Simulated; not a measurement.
# Y2Cl2Mo2O8, a composed functional: a self-consistent calculation at fixed positions

Program: an electronic-structure code (development build), plane waves with its own PAW datasets. The cell is strained, with displaced atoms. It was generated, and needn't be a real material.

## Input

Lengths are in Å, energies in eV and positions fractional. Keys for the starting density, mixing and convergence are left out.

```yaml
crystal:
  lattice:
    - [5.103734, 3.575046, -0.023628]
    - [5.238588, -3.765728, 0.048757]
    - [2.021205, 0.027853, -6.657853]
  atoms:
    - { symbol: "Y", position: [0.219986, 0.225478, 0.889205] }
    - { symbol: "Y", position: [0.783575, 0.783938, 0.104784] }
    - { symbol: Cl, position: [0.011053, 0.011569, 0.238291] }
    - { symbol: Cl, position: [0.989474, 0.996139, 0.761639] }
    - { symbol: Mo, position: [0.366426, 0.36805, 0.259789] }
    - { symbol: Mo, position: [0.636101, 0.642731, 0.726709] }
    - { symbol: O, position: [0.296542, 0.298069, 0.532335] }
    - { symbol: O, position: [0.702723, 0.701747, 0.46225] }
    - { symbol: O, position: [0.455409, 0.460828, 0.800525] }
    - { symbol: O, position: [0.541162, 0.539648, 0.206149] }
    - { symbol: O, position: [0.50858, 0.884717, 0.848225] }
    - { symbol: O, position: [0.105574, 0.495007, 0.153664] }
    - { symbol: O, position: [0.499549, 0.110905, 0.149102] }
    - { symbol: O, position: [0.885483, 0.513378, 0.84603] }
kpoints:
  mp_grid: { grid: [3, 3, 3], shift: [0.5, 0.5, 0.5] }
magnetization:
  spin_polarized: false
scf:
  occupations: { method: fermi_dirac, width: 0.0457 }
  lower_state_search: "off"
hamiltonian:
  pseudopotentials: { kind: paw }
  xc: { exchange: r2scan, correlation: pbesol }
basis:
  ecutwfc: 500
```

## Result

- Free energy: -24432.6369 eV per cell, -1745.1883 eV per atom (its zero depends on the PAW datasets)
- Energy extrapolated to zero smearing: -24432.6369 eV per cell
- Valence electrons: 112
- k-points at the start of the run: 14
- Spin: not polarised

Electrons near each atom are the smooth valence density's integral over a sphere (radii in Å: Y 1.40, Cl 1.28, Mo 1.40, O 0.95). The spheres may overlap, only waves up to 11 Å⁻¹ are summed, and the values aren't ionic charges.

| Atom | Electrons |
|---|---|
| Y 1 | 8.68 |
| Y 2 | 8.70 |
| Cl 3 | 6.28 |
| Cl 4 | 6.28 |
| Mo 5 | 14.01 |
| Mo 6 | 14.07 |
| O 7 | 5.71 |
| O 8 | 5.76 |
| O 9 | 5.76 |
| O 10 | 5.81 |
| O 11 | 5.79 |
| O 12 | 5.79 |
| O 13 | 5.76 |
| O 14 | 5.79 |

Long-wave Fourier components of the smooth valence density, as its integral over the cell times exp(-iG·r), in electrons:

| h k l | d, Å | Re | Im |
|---|---|---|---|
| 0 0 1 | 6.662 | 17.7 | -0.04 |
| 0 1 0 | 6.012 | -16.8 | 0.52 |
| 1 0 0 | 5.782 | -16.5 | 0.45 |
| 1 1 0 | 4.949 | -23.0 | 0.61 |
| 0 1 1 | 4.865 | -5.20 | -0.01 |
| 1 0 1 | 4.828 | -4.79 | -0.20 |
| 1 1 1 | 4.670 | 18.7 | 0.39 |
| 0 1 -1 | 4.147 | 10.6 | -0.76 |
| 1 0 -1 | 4.016 | 9.85 | -0.26 |
| 1 -1 0 | 3.668 | 44.4 | 0.92 |
| 1 1 -1 | 3.516 | -28.8 | 2.28 |
| 0 0 2 | 3.331 | -27.0 | -0.67 |
| 1 -1 1 | 3.240 | -7.38 | 0.40 |
| 1 1 2 | 3.228 | -5.22 | 0.36 |

This state isn't known to be the ground state.
